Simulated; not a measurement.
# InKRb2F6, B3LYP: a self-consistent calculation at fixed positions

Program: an electronic-structure code (development build), plane waves with its own PAW datasets. The cell is strained, with displaced atoms. It was generated, and needn't be a real material.

## Input

Lengths are in Å, energies in eV and positions fractional. Keys for the starting density, mixing and convergence are left out.

```yaml
crystal:
  lattice:
    - [-0.141463, 4.725005, 4.50895]
    - [4.543789, -0.15787, 4.525356]
    - [4.492815, 4.690438, -0.106896]
  atoms:
    - { symbol: In, position: [0.995993, 0.996218, 0.023531] }
    - { symbol: K, position: [0.484283, 0.505396, 0.50826] }
    - { symbol: Rb, position: [0.278419, 0.238704, 0.248693] }
    - { symbol: Rb, position: [0.729291, 0.773411, 0.734856] }
    - { symbol: F, position: [0.216903, 0.244139, 0.787575] }
    - { symbol: F, position: [0.756563, 0.763248, 0.237617] }
    - { symbol: F, position: [0.769529, 0.227515, 0.231504] }
    - { symbol: F, position: [0.239959, 0.762692, 0.762453] }
    - { symbol: F, position: [0.248259, 0.740918, 0.24666] }
    - { symbol: F, position: [0.782913, 0.185463, 0.783872] }
kpoints:
  mp_grid: { grid: [2, 2, 2], shift: [0, 0, 0] }
magnetization:
  spin_polarized: false
scf:
  occupations: { method: methfessel_paxton, width: 0.0876 }
hamiltonian:
  pseudopotentials: { kind: paw }
  xc: b3lyp
basis:
  ecutwfc: 420
```

## Result

The hybrid ran on the mesh above. Its free energy and density were then corrected to a 4×4×4 mesh, by adding the change that a BLYP run showed between the two meshes.

- Free energy: -18590.0836 eV per cell, -1859.0084 eV per atom (its zero depends on the PAW datasets)
- Valence electrons: 82
- k-points at the start of the run: 8
- Spin: not polarised

Electrons near each atom are the smooth valence density's integral over a sphere (radii in Å: In 1.40, K 1.40, Rb 1.40, F 0.96). The spheres may overlap, only waves up to 11 Å⁻¹ are summed, and the values aren't ionic charges.

| Atom | Electrons |
|---|---|
| In 1 | 11.36 |
| K 2 | 7.97 |
| Rb 3 | 7.42 |
| Rb 4 | 7.42 |
| F 5 | 6.71 |
| F 6 | 6.71 |
| F 7 | 6.74 |
| F 8 | 6.70 |
| F 9 | 6.70 |
| F 10 | 6.70 |

Long-wave Fourier components of the smooth valence density, as its integral over the cell times exp(-iG·r), in electrons:

| h k l | d, Å | Re | Im |
|---|---|---|---|
| 0 1 0 | 5.445 | 9.11 | 1.03 |
| 1 0 0 | 5.425 | 5.41 | -0.46 |
| 0 0 1 | 5.373 | 7.34 | -1.41 |
| 1 1 1 | 5.209 | 6.73 | -1.00 |
| 1 0 1 | 4.782 | 17.9 | 1.16 |
| 0 1 1 | 4.585 | 17.1 | -2.12 |
| 1 1 0 | 4.569 | 17.2 | 2.64 |
| 1 -1 0 | 3.381 | 12.4 | 6.50 |
| 0 1 -1 | 3.349 | 12.5 | -3.49 |
| 1 0 -1 | 3.270 | 11.6 | 0.20 |
| 2 1 1 | 3.260 | 11.0 | -0.46 |
| 1 1 2 | 3.243 | 10.9 | -2.68 |
| 1 2 1 | 3.204 | 10.6 | 1.84 |
| 1 -1 1 | 2.910 | -1.88 | 0.14 |

This state isn't known to be the ground state.
